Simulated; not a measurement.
# Ir4Sn8B, r2SCAN: a self-consistent calculation at fixed positions

Program: an electronic-structure code (development build), plane waves with its own PAW datasets. The cell is a crystal's, with a point defect. It was generated, and needn't be a real material.

## Input

Lengths are in Å, energies in eV and positions fractional. Keys for the starting density, mixing and convergence are left out.

```yaml
crystal:
  lattice:
    - [-3.215509, -0.134431, 3.118976]
    - [3.141522, -6.3724, 3.313851]
    - [3.485413, 6.447428, 3.120017]
  atoms:
    - { symbol: Ir, position: [0.008873, 0.001077, 0.011531] }
    - { symbol: Ir, position: [0.984096, 0.502592, 0.52103] }
    - { symbol: Ir, position: [0.513563, 0.017637, 0.498305] }
    - { symbol: Ir, position: [0.535142, 0.485867, 0.990977] }
    - { symbol: Sn, position: [0.062771, 0.150356, 0.368946] }
    - { symbol: Sn, position: [0.00439, 0.640579, 0.852539] }
    - { symbol: Sn, position: [0.484782, 0.120143, 0.868471] }
    - { symbol: Sn, position: [0.502082, 0.64589, 0.398606] }
    - { symbol: Sn, position: [0.962391, 0.374109, 0.098616] }
    - { symbol: Sn, position: [0.022248, 0.851686, 0.618631] }
    - { symbol: Sn, position: [0.541247, 0.418576, 0.606362] }
    - { symbol: Sn, position: [0.494728, 0.875222, 0.154064] }
    - { symbol: B, position: [0.004185, 0.269015, 0.737092] }
kpoints:
  mp_grid: { grid: [4, 3, 3], shift: [0.0, 0.0, 0.0] }
magnetization:
  spin_polarized: false
scf:
  occupations: { method: fermi_dirac }
  lower_state_search: "off"
hamiltonian:
  pseudopotentials: { kind: paw }
  xc: r2scan
basis:
  ecutwfc: 500
```

## Result

- Free energy: -96256.0837 eV per cell, -7404.3141 eV per atom (its zero depends on the PAW datasets)
- Energy extrapolated to zero smearing: -96256.0117 eV per cell
- Valence electrons: 183
- k-points at the start of the run: 19
- Spin: not polarised

Electrons near each atom are the smooth valence density's integral over a sphere (radii in Å: Ir 1.40, Sn 1.40, B 1.15). The spheres may overlap, only waves up to 11 Å⁻¹ are summed, and the values aren't ionic charges.

| Atom | Electrons |
|---|---|
| Ir 1 | 16.08 |
| Ir 2 | 16.53 |
| Ir 3 | 16.10 |
| Ir 4 | 16.16 |
| Sn 5 | 12.39 |
| Sn 6 | 12.42 |
| Sn 7 | 12.29 |
| Sn 8 | 12.36 |
| Sn 9 | 12.48 |
| Sn 10 | 12.36 |
| Sn 11 | 12.62 |
| Sn 12 | 12.30 |
| B 13 | 2.22 |

Long-wave Fourier components of the smooth valence density, as its integral over the cell times exp(-iG·r), in electrons:

| h k l | d, Å | Re | Im |
|---|---|---|---|
| 0 0 1 | 7.542 | -4.41 | 5.48 |
| 0 1 0 | 7.435 | -2.79 | -0.81 |
| 0 1 -1 | 6.401 | 4.60 | 3.09 |
| 0 1 1 | 4.616 | 1.81 | -12.6 |
| 1 0 0 | 4.472 | 1.56 | 2.74 |
| 1 0 -1 | 3.950 | 5.42 | -3.03 |
| 0 1 -2 | 3.896 | -9.59 | -8.52 |
| 0 2 -1 | 3.851 | -2.43 | 3.18 |
| 1 1 0 | 3.850 | -1.18 | -12.5 |
| 1 -1 0 | 3.814 | -2.89 | -9.84 |
| 1 1 -1 | 3.772 | 49.7 | -1.41 |
| 0 0 2 | 3.771 | 47.4 | -2.98 |
| 1 0 1 | 3.751 | 2.04 | 7.09 |
| 0 2 0 | 3.717 | 41.2 | -1.45 |

This state isn't known to be the ground state.
